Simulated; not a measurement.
# Cu4Sb2, PBEsol: a self-consistent calculation at fixed positions

Program: an electronic-structure code (development build), plane waves with its own PAW datasets. The cell matches entry 9008317 of the Crystallography Open Database, at 1.037 times its volume per atom.

## Input

Lengths are in Å, energies in eV and positions fractional. Keys for the starting density, mixing and convergence are left out.

```yaml
crystal:
  lattice:
    - [4.04966086, 0.0, 0.0]
    - [0.0, 4.04966086, 0.0]
    - [0.0, 0.0, 6.17915932]
  atoms:
    - { symbol: Cu, position: [0.0, 0.0, 0.0], spin: 1, spin_axis: [0.62402, 0.36876, -0.68892] }
    - { symbol: Cu, position: [0.5, 0.5, 0.0], spin: 1, spin_axis: [0.63405, -0.02337, 0.77294] }
    - { symbol: Sb, position: [0.5, 0.0, 0.7] }
    - { symbol: Sb, position: [0.0, 0.5, 0.3] }
    - { symbol: Cu, position: [0.5, 0.0, 0.27], spin: 1, spin_axis: [0.50376, 0.85451, 0.12663] }
    - { symbol: Cu, position: [0.0, 0.5, 0.73], spin: 1, spin_axis: [-0.34437, 0.93842, 0.02805] }
kpoints:
  mp_grid: { grid: [5, 5, 3], shift: [0.5, 0.5, 0.5] }
magnetization:
  noncollinear: true
  spin_orbit: false
scf:
  occupations: { method: fermi_dirac }
hamiltonian:
  pseudopotentials: { kind: paw }
  xc: pbesol
basis:
  ecutwfc: 420
```

## Result

- Free energy: -39171.0172 eV per cell, -6528.5029 eV per atom (its zero depends on the PAW datasets)
- Energy extrapolated to zero smearing: -39170.9783 eV per cell
- Valence electrons: 106
- k-points at the start of the run: 27
- Spin: spinor wavefunctions, with every site's spin moment under 0.01 μB

Electrons near each atom are the smooth valence density's integral over a sphere (radii in Å: Cu 1.40, Sb 1.40). The spheres may overlap, only waves up to 11 Å⁻¹ are summed, and the values aren't ionic charges.

| Atom | Electrons |
|---|---|
| Cu 1 | 18.56 |
| Cu 2 | 18.56 |
| Sb 3 | 13.08 |
| Sb 4 | 13.08 |
| Cu 5 | 18.54 |
| Cu 6 | 18.54 |

Long-wave Fourier components of the smooth valence density, as its integral over the cell times exp(-iG·r), in electrons:

| h k l | d, Å | Re | Im |
|---|---|---|---|
| 0 0 1 | 6.179 | 22.9 | 0.00 |
| 0 1 1 | 3.387 | 0.00 | -11.9 |
| 0 1 -1 | 3.387 | 0.00 | 11.9 |
| 1 0 1 | 3.387 | 0.00 | 11.9 |
| 1 0 -1 | 3.387 | 0.00 | -11.9 |
| 0 0 2 | 3.090 | -13.7 | 0.00 |
| 1 1 0 | 2.864 | -17.0 | 0.00 |
| 1 -1 0 | 2.864 | -17.0 | 0.00 |
| 1 1 1 | 2.598 | 35.2 | 0.00 |
| 1 1 -1 | 2.598 | 35.2 | 0.00 |
| 1 -1 1 | 2.598 | 35.2 | 0.00 |
| 1 -1 -1 | 2.598 | 35.2 | 0.00 |
| 0 1 2 | 2.456 | 0.00 | -2.14 |
| 0 1 -2 | 2.456 | 0.00 | 2.14 |

This state isn't known to be the ground state.
